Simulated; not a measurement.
# Ge8Cl4, PBE: a self-consistent calculation at fixed positions

Program: an electronic-structure code (development build), plane waves with its own PAW datasets. The cell is a known structure type with other elements put in, at an estimated volume. It was generated, and needn't be a real material.

## Input

Lengths are in Å, energies in eV and positions fractional. Keys for the starting density, mixing and convergence are left out.

```yaml
crystal:
  lattice:
    - [6.815473, 0.0, 0.0]
    - [0.0, 3.708056, 0.0]
    - [0.0, 0.0, 9.22125]
  atoms:
    - { symbol: Ge, position: [0.865, 0.25, 0.0407] }
    - { symbol: Ge, position: [0.635, 0.75, 0.5407] }
    - { symbol: Ge, position: [0.365, 0.25, 0.4593] }
    - { symbol: Ge, position: [0.135, 0.75, 0.9593] }
    - { symbol: Cl, position: [0.2498, 0.25, 0.1716] }
    - { symbol: Cl, position: [0.2502, 0.75, 0.6716] }
    - { symbol: Cl, position: [0.7498, 0.25, 0.3284] }
    - { symbol: Cl, position: [0.7502, 0.75, 0.8284] }
    - { symbol: Ge, position: [0.9369, 0.25, 0.6319] }
    - { symbol: Ge, position: [0.5631, 0.75, 0.1319] }
    - { symbol: Ge, position: [0.4369, 0.25, 0.8681] }
    - { symbol: Ge, position: [0.0631, 0.75, 0.3681] }
kpoints:
  mp_grid: { grid: [3, 5, 2], shift: [0.5, 0.0, 0.0] }
magnetization:
  spin_polarized: false
scf:
  occupations: { method: fermi_dirac }
  lower_state_search: "off"
hamiltonian:
  pseudopotentials: { kind: paw }
  xc: pbe
basis:
  ecutwfc: 420
```

## Result

- Free energy: -38674.0522 eV per cell, -3222.8377 eV per atom (its zero depends on the PAW datasets)
- Energy extrapolated to zero smearing: -38673.9682 eV per cell
- Valence electrons: 140
- k-points at the start of the run: 12
- Spin: not polarised

Electrons near each atom are the smooth valence density's integral over a sphere (radii in Å: Ge 1.40, Cl 1.28). The spheres may overlap, only waves up to 11 Å⁻¹ are summed, and the values aren't ionic charges.

| Atom | Electrons |
|---|---|
| Ge 1 | 12.68 |
| Ge 2 | 12.68 |
| Ge 3 | 12.68 |
| Ge 4 | 12.68 |
| Cl 5 | 6.22 |
| Cl 6 | 6.22 |
| Cl 7 | 6.22 |
| Cl 8 | 6.22 |
| Ge 9 | 12.55 |
| Ge 10 | 12.55 |
| Ge 11 | 12.55 |
| Ge 12 | 12.55 |

Long-wave Fourier components of the smooth valence density, as its integral over the cell times exp(-iG·r), in electrons:

| h k l | d, Å | Re | Im |
|---|---|---|---|
| 1 0 1 | 5.481 | 0.86 | 0.00 |
| 1 0 -1 | 5.481 | 0.86 | 0.00 |
| 0 0 2 | 4.611 | 25.2 | 0.00 |
| 1 0 2 | 3.819 | 17.6 | 0.00 |
| 1 0 -2 | 3.819 | -17.6 | 0.00 |
| 0 1 1 | 3.440 | 5.51 | 0.00 |
| 0 1 -1 | 3.440 | -5.51 | 0.00 |
| 2 0 0 | 3.408 | 7.40 | 0.00 |
| 2 0 1 | 3.196 | -10.9 | 0.00 |
| 2 0 -1 | 3.196 | 10.9 | 0.00 |
| 1 1 1 | 3.071 | 11.2 | 0.00 |
| 1 1 -1 | 3.071 | 11.2 | 0.00 |
| 1 -1 1 | 3.071 | -11.2 | 0.00 |
| 1 -1 -1 | 3.071 | -11.2 | 0.00 |

This state isn't known to be the ground state.
